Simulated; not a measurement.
# B2Ru3La, r2SCAN: a self-consistent calculation at fixed positions

Program: an electronic-structure code (development build), plane waves with its own PAW datasets. The cell is a slab in vacuum. It was generated, and needn't be a real material.

## Input

Lengths are in Å, energies in eV and positions fractional. Keys for the starting density, mixing and convergence are left out.

```yaml
crystal:
  lattice:
    - [5.482332, 0.0, 0.0]
    - [2.809413, 4.897975, 0.0]
    - [0.0, 0.0, 18.55791626]
  atoms:
    - { symbol: B, position: [0.341182, 0.327558, 0.46010674] }
    - { symbol: B, position: [0.669285, 0.664285, 0.45802556] }
    - { symbol: Ru, position: [0.519868, 0.494307, 0.54007009] }
    - { symbol: Ru, position: [0.513795, 0.999104, 0.53817469] }
    - { symbol: Ru, position: [0.011795, 0.487515, 0.54197444] }
    - { symbol: La, position: [0.006038, 0.998461, 0.45957943] }
kpoints:
  mp_grid: { grid: [4, 4, 1], shift: [0.0, 0.5, 0.0] }
magnetization:
  spin_polarized: false
scf:
  occupations: { method: fermi_dirac, width: 0.1001 }
  lower_state_search: "off"
hamiltonian:
  pseudopotentials: { kind: paw }
  xc: r2scan
efield:
  axis: 3
  dipole_correction: true
  amplitude: 0.029
basis:
  ecutwfc: 500
```

## Result

- Free energy: -24243.6604 eV per cell, -4040.6101 eV per atom (its zero depends on the PAW datasets)
- Energy extrapolated to zero smearing: -24243.4870 eV per cell
- Valence electrons: 65
- k-points at the start of the run: 8
- Spin: not polarised

Electrons near each atom are the smooth valence density's integral over a sphere (radii in Å: B 1.15, Ru 1.40, La 1.40). The spheres may overlap, only waves up to 11 Å⁻¹ are summed, and the values aren't ionic charges.

| Atom | Electrons |
|---|---|
| B 1 | 2.59 |
| B 2 | 2.56 |
| Ru 3 | 15.13 |
| Ru 4 | 15.14 |
| Ru 5 | 15.10 |
| La 6 | 8.14 |

Long-wave Fourier components of the smooth valence density, as the integral over the cell of the density times exp(-iG·r), in electrons:

| h k l | d, Å | Re | Im |
|---|---|---|---|
| 0 0 1 | 18.558 | -61.8 | 7.67 |
| 0 0 2 | 9.279 | 53.0 | -14.5 |
| 0 0 3 | 6.186 | -40.6 | 19.6 |
| 0 1 0 | 4.898 | -8.15 | -1.39 |
| 1 1 0 | 4.812 | -8.25 | -0.35 |
| 1 0 0 | 4.756 | -8.20 | 1.59 |
| 0 1 1 | 4.736 | 8.14 | -3.16 |
| 0 1 -1 | 4.736 | 7.35 | 5.85 |
| 1 1 1 | 4.658 | 7.90 | -3.86 |
| 1 1 -1 | 4.658 | 7.94 | 4.50 |
| 0 0 4 | 4.639 | 26.7 | -22.8 |
| 1 0 1 | 4.607 | 7.54 | -5.33 |
| 1 0 -1 | 4.607 | 8.37 | 2.28 |
| 0 1 2 | 4.332 | -7.33 | 7.15 |

This state isn't known to be the ground state.
